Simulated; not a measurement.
# Si4P8, r2SCAN: a self-consistent calculation at fixed positions

Program: an electronic-structure code (development build), plane waves with its own PAW datasets. The cell is strained, with displaced atoms. It was generated, and needn't be a real material.

## Input

Lengths are in Å, energies in eV and positions fractional. Keys for the starting density, mixing and convergence are left out.

```yaml
crystal:
  lattice:
    - [5.673209, -0.005467, -0.068449]
    - [-0.005467, 5.557421, -0.038953]
    - [-0.068449, -0.038953, 5.618861]
  atoms:
    - { symbol: Si, position: [0.978685, 0.995202, 0.012082] }
    - { symbol: Si, position: [0.509089, 0.001378, 0.491917] }
    - { symbol: Si, position: [0.508153, 0.501717, 0.988562] }
    - { symbol: Si, position: [0.989235, 0.497066, 0.499016] }
    - { symbol: P, position: [0.372086, 0.38494, 0.362266] }
    - { symbol: P, position: [0.113193, 0.634344, 0.904167] }
    - { symbol: P, position: [0.882592, 0.111917, 0.62886] }
    - { symbol: P, position: [0.617099, 0.873333, 0.111034] }
    - { symbol: P, position: [0.595718, 0.619227, 0.628167] }
    - { symbol: P, position: [0.87622, 0.388848, 0.108763] }
    - { symbol: P, position: [0.113852, 0.871241, 0.3894] }
    - { symbol: P, position: [0.371089, 0.125649, 0.877407] }
kpoints:
  mp_grid: { grid: [3, 3, 3], shift: [0.0, 0.5, 0.5] }
magnetization:
  spin_polarized: false
scf:
  occupations: { method: fermi_dirac }
  lower_state_search: "off"
hamiltonian:
  pseudopotentials: { kind: paw }
  xc: r2scan
basis:
  ecutwfc: 500
```

## Result

- Free energy: -8629.7749 eV per cell, -719.1479 eV per atom (its zero depends on the PAW datasets)
- Energy extrapolated to zero smearing: -8629.7405 eV per cell
- Valence electrons: 56
- k-points at the start of the run: 14
- Spin: not polarised

Electrons near each atom are the smooth valence density's integral over a sphere (radii in Å: Si 1.40, P 1.39). The spheres may overlap, only waves up to 11 Å⁻¹ are summed, and the values aren't ionic charges.

| Atom | Electrons |
|---|---|
| Si 1 | 4.03 |
| Si 2 | 3.83 |
| Si 3 | 4.14 |
| Si 4 | 3.75 |
| P 5 | 4.78 |
| P 6 | 4.87 |
| P 7 | 4.86 |
| P 8 | 4.93 |
| P 9 | 4.89 |
| P 10 | 4.94 |
| P 11 | 4.84 |
| P 12 | 4.74 |

Long-wave Fourier components of the smooth valence density, as its integral over the cell times exp(-iG·r), in electrons:

| h k l | d, Å | Re | Im |
|---|---|---|---|
| 1 0 0 | 5.672 | 0.02 | 0.33 |
| 0 0 1 | 5.617 | 1.05 | -0.04 |
| 0 1 0 | 5.557 | -0.21 | 0.80 |
| 1 0 -1 | 4.040 | 0.42 | 0.76 |
| 0 1 -1 | 3.978 | -0.63 | -0.33 |
| 1 -1 0 | 3.974 | 0.48 | 0.12 |
| 1 1 0 | 3.965 | 0.43 | 0.38 |
| 1 0 1 | 3.944 | -0.20 | 0.12 |
| 0 1 1 | 3.923 | -0.29 | 0.59 |
| 1 1 -1 | 3.281 | -2.02 | -0.48 |
| 1 -1 -1 | 3.255 | -1.04 | -0.65 |
| 1 -1 1 | 3.233 | -1.17 | 0.03 |
| 1 1 1 | 3.199 | -0.84 | 0.49 |
| 2 0 0 | 2.836 | 4.85 | 0.31 |

This state isn't known to be the ground state.
